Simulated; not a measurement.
# VF3K, PBE: a self-consistent calculation at fixed positions

Program: an electronic-structure code (development build), plane waves with its own PAW datasets. The cell is strained, with displaced atoms. It was generated, and needn't be a real material.

## Input

Lengths are in Å, energies in eV and positions fractional. Keys for the starting density, mixing and convergence are left out.

```yaml
crystal:
  lattice:
    - [4.213955, -0.004299, 0.027186]
    - [-0.004299, 4.311176, 0.04821]
    - [0.027186, 0.04821, 4.139845]
  atoms:
    - { symbol: V, position: [0.498702, 0.483826, 0.487723] }
    - { symbol: F, position: [0.51022, 0.501907, 0.056129] }
    - { symbol: F, position: [0.022974, 0.492949, 0.542723] }
    - { symbol: F, position: [0.450475, 0.053391, 0.524462] }
    - { symbol: K, position: [0.018421, 0.017025, 0.967059] }
kpoints:
  mp_grid: { grid: [4, 4, 4], shift: [0.5, 0.0, 0.0] }
magnetization:
  spin_polarized: true
scf:
  occupations: { method: cold, width: 0.1195 }
hamiltonian:
  pseudopotentials: { kind: paw }
  xc: pbe
basis:
  ecutwfc: 420
```

## Result

- Free energy: -6879.1316 eV per cell, -1375.8263 eV per atom (its zero depends on the PAW datasets)
- Energy extrapolated to zero smearing: -6879.1316 eV per cell
- Valence electrons: 43
- k-points at the start of the run: 32
- Spin: collinear
- Total spin moment of the cell: about 3.0 μB

Electrons near each atom are the smooth valence density's integral over a sphere (radii in Å: V 1.40, F 0.96, K 1.40). The spheres may overlap, only waves up to 11 Å⁻¹ are summed, and the values aren't ionic charges. The spin moments are the program's own, from other spheres that don't overlap.

| Atom | Electrons | Spin moment, μB |
|---|---|---|
| V 1 | 12.82 | 1.92 |
| F 2 | 6.78 | 0.05 |
| F 3 | 6.72 | 0.02 |
| F 4 | 6.75 | 0.03 |
| K 5 | 7.83 | 0.01 |

Long-wave Fourier components of the smooth valence density, as its integral over the cell times exp(-iG·r), in electrons:

| h k l | d, Å | Re | Im |
|---|---|---|---|
| 0 1 0 | 4.310 | -10.3 | -4.02 |
| 1 0 0 | 4.214 | -9.69 | -3.26 |
| 0 0 1 | 4.139 | -10.1 | 1.02 |
| 0 1 1 | 3.020 | 8.68 | 5.39 |
| 1 -1 0 | 3.017 | 9.14 | -3.44 |
| 1 1 0 | 3.010 | 7.80 | 0.08 |
| 1 0 1 | 2.972 | 8.68 | 6.49 |
| 0 1 -1 | 2.952 | 7.74 | -0.48 |
| 1 0 -1 | 2.934 | 7.21 | -1.93 |
| 1 1 1 | 2.464 | 10.7 | -6.10 |
| 1 -1 -1 | 2.446 | 9.65 | 5.69 |
| 1 -1 1 | 2.430 | 9.71 | -0.84 |
| 1 1 -1 | 2.405 | 10.5 | 0.84 |
| 0 2 0 | 2.155 | 21.5 | -1.88 |

This state isn't known to be the ground state.
